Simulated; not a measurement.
# Ga2P2O8, PBE: a self-consistent calculation at fixed positions

Program: an electronic-structure code (development build), plane waves with its own PAW datasets. The cell is strained, with displaced atoms. It was generated, and needn't be a real material.

## Input

Lengths are in Å, energies in eV and positions fractional. Keys for the starting density, mixing and convergence are left out.

```yaml
crystal:
  lattice:
    - [3.482214, 3.479997, -0.000876]
    - [3.483119, -3.480901, -0.000572]
    - [0.001427, 0.0003, -6.861406]
  atoms:
    - { symbol: Ga, position: [0.17559, 0.819259, 0.744018] }
    - { symbol: Ga, position: [0.821827, 0.172455, 0.252816] }
    - { symbol: P, position: [0.331692, 0.31364, 0.016218] }
    - { symbol: P, position: [0.654155, 0.668546, 0.501437] }
    - { symbol: O, position: [0.643157, 0.289182, 0.031897] }
    - { symbol: O, position: [0.361773, 0.728348, 0.543185] }
    - { symbol: O, position: [0.290196, 0.634009, 0.962017] }
    - { symbol: O, position: [0.728729, 0.365029, 0.46404] }
    - { symbol: O, position: [0.227874, 0.170138, 0.822792] }
    - { symbol: O, position: [0.768429, 0.846162, 0.333418] }
    - { symbol: O, position: [0.16509, 0.234165, 0.172907] }
    - { symbol: O, position: [0.856466, 0.774949, 0.692957] }
kpoints:
  mp_grid: { grid: [4, 4, 3], shift: [0.5, 0.5, 0.0] }
magnetization:
  spin_polarized: false
scf:
  occupations: { method: fermi_dirac }
  lower_state_search: "off"
hamiltonian:
  pseudopotentials: { kind: paw }
  xc: pbe
basis:
  ecutwfc: 420
```

## Result

- Free energy: -13619.6365 eV per cell, -1134.9697 eV per atom (its zero depends on the PAW datasets)
- Energy extrapolated to zero smearing: -13619.6365 eV per cell
- Valence electrons: 84
- k-points at the start of the run: 24
- Spin: not polarised

Electrons near each atom are the smooth valence density's integral over a sphere (radii in Å: Ga 1.40, P 1.39, O 0.95). The spheres may overlap, only waves up to 11 Å⁻¹ are summed, and the values aren't ionic charges.

| Atom | Electrons |
|---|---|
| Ga 1 | 14.34 |
| Ga 2 | 13.75 |
| P 3 | 9.79 |
| P 4 | 8.94 |
| O 5 | 5.91 |
| O 6 | 6.04 |
| O 7 | 5.86 |
| O 8 | 5.92 |
| O 9 | 5.90 |
| O 10 | 5.99 |
| O 11 | 6.11 |
| O 12 | 5.92 |

Long-wave Fourier components of the smooth valence density, as the integral over the cell of the density times exp(-iG·r), in electrons:

| h k l | d, Å | Re | Im |
|---|---|---|---|
| 0 0 1 | 6.861 | -0.13 | 0.76 |
| 0 1 0 | 4.924 | 4.72 | -0.08 |
| 1 0 0 | 4.923 | 4.93 | -0.26 |
| 0 1 1 | 4.001 | -25.0 | -15.4 |
| 1 0 1 | 4.001 | 22.8 | -13.6 |
| 0 1 -1 | 4.000 | 22.9 | -14.7 |
| 1 0 -1 | 3.999 | -23.8 | -15.1 |
| 1 1 0 | 3.483 | 19.0 | 0.45 |
| 1 -1 0 | 3.480 | -2.32 | 0.50 |
| 0 0 2 | 3.431 | -9.71 | 0.06 |
| 1 1 1 | 3.106 | -1.05 | 6.57 |
| 1 1 -1 | 3.105 | -0.33 | 5.67 |
| 1 -1 1 | 3.104 | 19.6 | -0.22 |
| 1 -1 -1 | 3.104 | -16.8 | 0.14 |

This state isn't known to be the ground state.
